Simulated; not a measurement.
# Br6Cs2Pd, PBE: a self-consistent calculation at fixed positions

Program: an electronic-structure code (development build), plane waves with its own PAW datasets. The cell is a known structure type with other elements put in, at an estimated volume. It was generated, and needn't be a real material.

## Input

Lengths are in Å, energies in eV and positions fractional. Keys for the starting density, mixing and convergence are left out.

```yaml
crystal:
  lattice:
    - [0.0, 5.26618747, 5.26618747]
    - [5.26618747, 0.0, 5.26618747]
    - [5.26618747, 5.26618747, 0.0]
  atoms:
    - { symbol: Br, position: [0.7647, 0.2353, 0.2353] }
    - { symbol: Br, position: [0.2353, 0.7647, 0.2353] }
    - { symbol: Br, position: [0.2353, 0.7647, 0.7647] }
    - { symbol: Br, position: [0.7647, 0.2353, 0.7647] }
    - { symbol: Br, position: [0.2353, 0.2353, 0.7647] }
    - { symbol: Br, position: [0.7647, 0.7647, 0.2353] }
    - { symbol: Cs, position: [0.25, 0.25, 0.25] }
    - { symbol: Cs, position: [0.75, 0.75, 0.75] }
    - { symbol: Pd, position: [0.0, 0.0, 0.0] }
kpoints:
  mp_grid: { grid: [3, 3, 3], shift: [0.0, 0.0, 0.0] }
magnetization:
  spin_polarized: false
scf:
  occupations: { method: methfessel_paxton, width: 0.0238 }
hamiltonian:
  pseudopotentials: { kind: paw }
  xc: pbe
basis:
  ecutwfc: 420
```

## Result

- Free energy: -35022.5079 eV per cell, -3891.3898 eV per atom (its zero depends on the PAW datasets)
- Energy extrapolated to zero smearing: -35022.5079 eV per cell
- Valence electrons: 78
- k-points at the start of the run: 4
- Spin: not polarised

Electrons near each atom are the smooth valence density's integral over a sphere (radii in Å: Br 1.40, Cs 1.40, Pd 1.40). The spheres may overlap, only waves up to 11 Å⁻¹ are summed, and the values aren't ionic charges.

| Atom | Electrons |
|---|---|
| Br 1 | 6.06 |
| Br 2 | 6.06 |
| Br 3 | 6.06 |
| Br 4 | 6.06 |
| Br 5 | 6.06 |
| Br 6 | 6.06 |
| Cs 7 | 6.70 |
| Cs 8 | 6.70 |
| Pd 9 | 17.37 |

Long-wave Fourier components of the smooth valence density, as its integral over the cell times exp(-iG·r), in electrons:

| h k l | d, Å | Re | Im |
|---|---|---|---|
| 0 0 1 | 6.081 | 19.1 | 0.00 |
| 0 1 0 | 6.081 | 19.1 | 0.00 |
| 1 0 0 | 6.081 | 19.1 | 0.00 |
| 1 1 1 | 6.081 | 19.1 | 0.00 |
| 0 1 1 | 5.266 | 13.8 | 0.00 |
| 1 0 1 | 5.266 | 13.8 | 0.00 |
| 1 1 0 | 5.266 | 13.8 | 0.00 |
| 0 1 -1 | 3.724 | 14.0 | 0.00 |
| 1 0 -1 | 3.724 | 14.0 | 0.00 |
| 1 1 2 | 3.724 | 14.0 | 0.00 |
| 1 2 1 | 3.724 | 14.0 | 0.00 |
| 1 -1 0 | 3.724 | 14.0 | 0.00 |
| 2 1 1 | 3.724 | 14.0 | 0.00 |
| 0 1 2 | 3.176 | 11.4 | 0.00 |

This state isn't known to be the ground state.
